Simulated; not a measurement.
# Ti2Fe4O8, r2SCAN: a self-consistent calculation at fixed positions

Program: an electronic-structure code (development build), plane waves with its own PAW datasets. The cell is a known structure type with other elements put in, at an estimated volume. It was generated, and needn't be a real material.

## Input

Lengths are in Å, energies in eV and positions fractional. Keys for the starting density, mixing and convergence are left out.

```yaml
crystal:
  lattice:
    - [0.0, 4.19637979, 4.19637979]
    - [4.19637979, 0.0, 4.19637979]
    - [4.19637979, 4.19637979, 0.0]
  atoms:
    - { symbol: Ti, position: [0.125, 0.125, 0.125] }
    - { symbol: Ti, position: [0.875, 0.875, 0.875] }
    - { symbol: Fe, position: [0.5, 0.5, 0.5] }
    - { symbol: Fe, position: [0.0, 0.5, 0.5] }
    - { symbol: Fe, position: [0.5, 0.5, 0.0] }
    - { symbol: Fe, position: [0.5, 0.0, 0.5] }
    - { symbol: O, position: [0.2616, 0.2616, 0.2616] }
    - { symbol: O, position: [0.2848, 0.7384, 0.7384] }
    - { symbol: O, position: [0.2616, 0.2616, 0.7152] }
    - { symbol: O, position: [0.7384, 0.2848, 0.7384] }
    - { symbol: O, position: [0.7152, 0.2616, 0.2616] }
    - { symbol: O, position: [0.7384, 0.7384, 0.7384] }
    - { symbol: O, position: [0.2616, 0.7152, 0.2616] }
    - { symbol: O, position: [0.7384, 0.7384, 0.2848] }
kpoints:
  mp_grid: { grid: [4, 4, 4], shift: [0.0, 0.0, 0.0] }
magnetization:
  spin_polarized: false
scf:
  occupations: { method: fermi_dirac }
  lower_state_search: "off"
hamiltonian:
  pseudopotentials: { kind: paw }
  xc: r2scan
basis:
  ecutwfc: 500
```

## Result

- Free energy: -27504.9612 eV per cell, -1964.6401 eV per atom (its zero depends on the PAW datasets)
- Energy extrapolated to zero smearing: -27504.8938 eV per cell
- Valence electrons: 136
- k-points at the start of the run: 8
- Spin: not polarised

Electrons near each atom are the smooth valence density's integral over a sphere (radii in Å: Ti 1.40, Fe 1.40, O 0.95). The spheres may overlap, only waves up to 11 Å⁻¹ are summed, and the values aren't ionic charges.

| Atom | Electrons |
|---|---|
| Ti 1 | 11.22 |
| Ti 2 | 11.22 |
| Fe 3 | 16.26 |
| Fe 4 | 16.26 |
| Fe 5 | 16.26 |
| Fe 6 | 16.26 |
| O 7 | 5.74 |
| O 8 | 5.74 |
| O 9 | 5.74 |
| O 10 | 5.74 |
| O 11 | 5.74 |
| O 12 | 5.74 |
| O 13 | 5.74 |
| O 14 | 5.74 |

Long-wave Fourier components of the smooth valence density, as its integral over the cell times exp(-iG·r), in electrons:

| h k l | d, Å | Re | Im |
|---|---|---|---|
| 0 0 1 | 4.846 | -19.0 | 0.00 |
| 0 1 0 | 4.846 | -19.0 | 0.00 |
| 1 0 0 | 4.846 | -19.0 | 0.00 |
| 1 1 1 | 4.846 | 19.0 | 0.00 |
| 0 1 -1 | 2.967 | 14.9 | 0.00 |
| 1 0 -1 | 2.967 | 14.9 | 0.00 |
| 1 1 2 | 2.967 | -14.9 | 0.00 |
| 1 2 1 | 2.967 | -14.9 | 0.00 |
| 1 -1 0 | 2.967 | 14.9 | 0.00 |
| 2 1 1 | 2.967 | -14.9 | 0.00 |
| 1 1 -1 | 2.530 | 28.3 | 0.00 |
| 1 2 0 | 2.530 | -28.3 | 0.00 |
| 2 1 0 | 2.530 | -28.3 | 0.00 |
| 2 2 1 | 2.530 | -28.3 | 0.00 |

This state isn't known to be the ground state.
